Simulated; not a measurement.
# Mg2Ga8Os6, PBE: a self-consistent calculation at fixed positions

Program: an electronic-structure code (development build), plane waves with its own PAW datasets. The cell is a known structure type with other elements put in, then strained and with its atoms displaced. It was generated, and needn't be a real material.

## Input

Lengths are in Å, energies in eV and positions fractional. Keys for the starting density, mixing and convergence are left out.

```yaml
crystal:
  lattice:
    - [3.440706, 0.000943, -0.001591]
    - [1.718433, -6.991879, 0.002512]
    - [0.005329, 0.005442, -11.509293]
  atoms:
    - { symbol: Mg, position: [0.507585, 0.001612, 0.000186] }
    - { symbol: Mg, position: [0.498672, 0.999326, 0.505841] }
    - { symbol: Ga, position: [0.176763, 0.694825, 0.894844] }
    - { symbol: Ga, position: [0.840911, 0.302599, 0.400083] }
    - { symbol: Ga, position: [0.8456, 0.310486, 0.102716] }
    - { symbol: Ga, position: [0.112583, 0.678505, 0.5998] }
    - { symbol: Ga, position: [0.366069, 0.241946, 0.740807] }
    - { symbol: Ga, position: [0.665043, 0.731654, 0.246671] }
    - { symbol: Os, position: [0.012999, 0.953694, 0.740311] }
    - { symbol: Os, position: [0.976778, 0.018373, 0.25444] }
    - { symbol: Ga, position: [0.657853, 0.688674, 0.743596] }
    - { symbol: Ga, position: [0.359199, 0.302581, 0.24772] }
    - { symbol: Os, position: [0.17548, 0.586864, 0.387173] }
    - { symbol: Os, position: [0.811821, 0.39031, 0.902311] }
    - { symbol: Os, position: [0.764151, 0.405791, 0.60668] }
    - { symbol: Os, position: [0.236086, 0.600827, 0.09064] }
kpoints:
  mp_grid: { grid: [5, 3, 2], shift: [0.0, 0.0, 0.0] }
magnetization:
  spin_polarized: false
scf:
  occupations: { method: fermi_dirac }
  lower_state_search: "off"
hamiltonian:
  pseudopotentials: { kind: paw }
  xc: pbe
basis:
  ecutwfc: 420
```

## Result

- Free energy: -102413.8516 eV per cell, -6400.8657 eV per atom (its zero depends on the PAW datasets)
- Energy extrapolated to zero smearing: -102413.7127 eV per cell
- Valence electrons: 220
- k-points at the start of the run: 16
- Spin: not polarised

Electrons near each atom are the smooth valence density's integral over a sphere (radii in Å: Mg 1.40, Ga 1.40, Os 1.40). The spheres may overlap, only waves up to 11 Å⁻¹ are summed, and the values aren't ionic charges.

| Atom | Electrons |
|---|---|
| Mg 1 | 8.67 |
| Mg 2 | 8.69 |
| Ga 3 | 12.54 |
| Ga 4 | 12.48 |
| Ga 5 | 12.54 |
| Ga 6 | 12.61 |
| Ga 7 | 12.26 |
| Ga 8 | 12.37 |
| Os 9 | 14.83 |
| Os 10 | 14.71 |
| Ga 11 | 12.74 |
| Ga 12 | 12.60 |
| Os 13 | 14.77 |
| Os 14 | 14.63 |
| Os 15 | 14.83 |
| Os 16 | 14.73 |

Long-wave Fourier components of the smooth valence density, as its integral over the cell times exp(-iG·r), in electrons:

| h k l | d, Å | Re | Im |
|---|---|---|---|
| 0 0 1 | 11.509 | -0.74 | 0.54 |
| 0 1 0 | 6.992 | -27.3 | 0.54 |
| 0 1 -1 | 5.978 | 10.5 | -0.25 |
| 0 1 1 | 5.973 | -11.9 | 1.69 |
| 0 0 2 | 5.755 | -27.0 | -3.87 |
| 0 1 -2 | 4.445 | -15.6 | -2.57 |
| 0 1 2 | 4.441 | -14.2 | -2.42 |
| 0 0 3 | 3.836 | 9.73 | 1.31 |
| 0 2 0 | 3.496 | -14.7 | -1.23 |
| 0 1 -3 | 3.365 | 6.68 | 0.44 |
| 0 1 3 | 3.362 | -11.0 | 0.02 |
| 0 2 -1 | 3.346 | 0.29 | 2.33 |
| 0 2 1 | 3.344 | -6.53 | -0.15 |
| 1 0 0 | 3.341 | 15.0 | 4.18 |

This state isn't known to be the ground state.
